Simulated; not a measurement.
# Ni4CeCdEuGa2Ir2, PBE: a self-consistent calculation at fixed positions

Program: an electronic-structure code (development build), plane waves with its own PAW datasets. The cell is a stack of two films. It was generated, and needn't be a real material.

## Input

Lengths are in Å, energies in eV and positions fractional. Keys for the starting density, mixing and convergence are left out.

```yaml
crystal:
  lattice:
    - [4.587798, 0.115193, 0.178575]
    - [2.169527, -4.801552, 0.235547]
    - [0.33699, -0.255637, 8.501765]
  atoms:
    - { symbol: Ni, position: [0.661678, 0.292477, 0.36701] }
    - { symbol: Ni, position: [0.503139, 0.141275, 0.130171] }
    - { symbol: Ni, position: [0.174564, 0.278899, 0.372399] }
    - { symbol: Ni, position: [0.666177, 0.786777, 0.363781] }
    - { symbol: Ce, position: [0.13699, 0.79711, 0.200214] }
    - { symbol: Cd, position: [0.829258, 0.481397, 0.083999] }
    - { symbol: Eu, position: [0.977029, 0.930671, 0.563793] }
    - { symbol: Ga, position: [0.310933, 0.320367, 0.739384] }
    - { symbol: Ga, position: [0.517233, 0.892133, 0.858108] }
    - { symbol: Ir, position: [0.686785, 0.504481, 0.671164] }
    - { symbol: Ir, position: [0.120405, 0.67143, 0.896453] }
kpoints:
  mp_grid: { grid: [4, 4, 2], shift: [0.5, 0.5, 0.5] }
magnetization:
  spin_polarized: false
scf:
  occupations: { method: fermi_dirac }
  lower_state_search: "off"
hamiltonian:
  pseudopotentials: { kind: paw }
  xc: pbe
basis:
  ecutwfc: 420
```

## Result

- Free energy: -78385.0470 eV per cell, -7125.9134 eV per atom (its zero depends on the PAW datasets)
- Energy extrapolated to zero smearing: -78384.5225 eV per cell
- Valence electrons: 181
- k-points at the start of the run: 16
- Spin: not polarised

Electrons near each atom are the smooth valence density's integral over a sphere (radii in Å: Ni 1.38, Ce 1.40, Cd 1.40, Eu 1.40, Ga 1.40, Ir 1.40). The spheres may overlap, only waves up to 11 Å⁻¹ are summed, and the values aren't ionic charges.

| Atom | Electrons |
|---|---|
| Ni 1 | 17.86 |
| Ni 2 | 17.56 |
| Ni 3 | 17.71 |
| Ni 4 | 17.77 |
| Ce 5 | 9.62 |
| Cd 6 | 19.08 |
| Eu 7 | 14.98 |
| Ga 8 | 12.74 |
| Ga 9 | 12.42 |
| Ir 10 | 15.94 |
| Ir 11 | 16.30 |

Long-wave Fourier components of the smooth valence density, as its integral over the cell times exp(-iG·r), in electrons:

| h k l | d, Å | Re | Im |
|---|---|---|---|
| 0 0 1 | 8.470 | -5.98 | -19.0 |
| 0 1 0 | 4.847 | -12.1 | -7.38 |
| 0 1 1 | 4.326 | -26.5 | 4.44 |
| 0 0 2 | 4.235 | -10.9 | 14.3 |
| 1 0 0 | 4.225 | -9.89 | 18.0 |
| 0 1 -1 | 4.097 | 11.1 | 19.1 |
| 1 1 0 | 4.051 | -21.7 | 4.72 |
| 1 0 1 | 3.854 | 10.7 | -5.79 |
| 1 1 1 | 3.803 | -15.2 | 15.0 |
| 1 0 -1 | 3.711 | -19.7 | -13.3 |
| 1 1 -1 | 3.523 | -10.4 | -6.23 |
| 0 1 2 | 3.294 | -3.55 | 13.1 |
| 0 1 -2 | 3.094 | 12.5 | 3.86 |
| 1 1 2 | 3.082 | 4.83 | -18.2 |

This state isn't known to be the ground state.
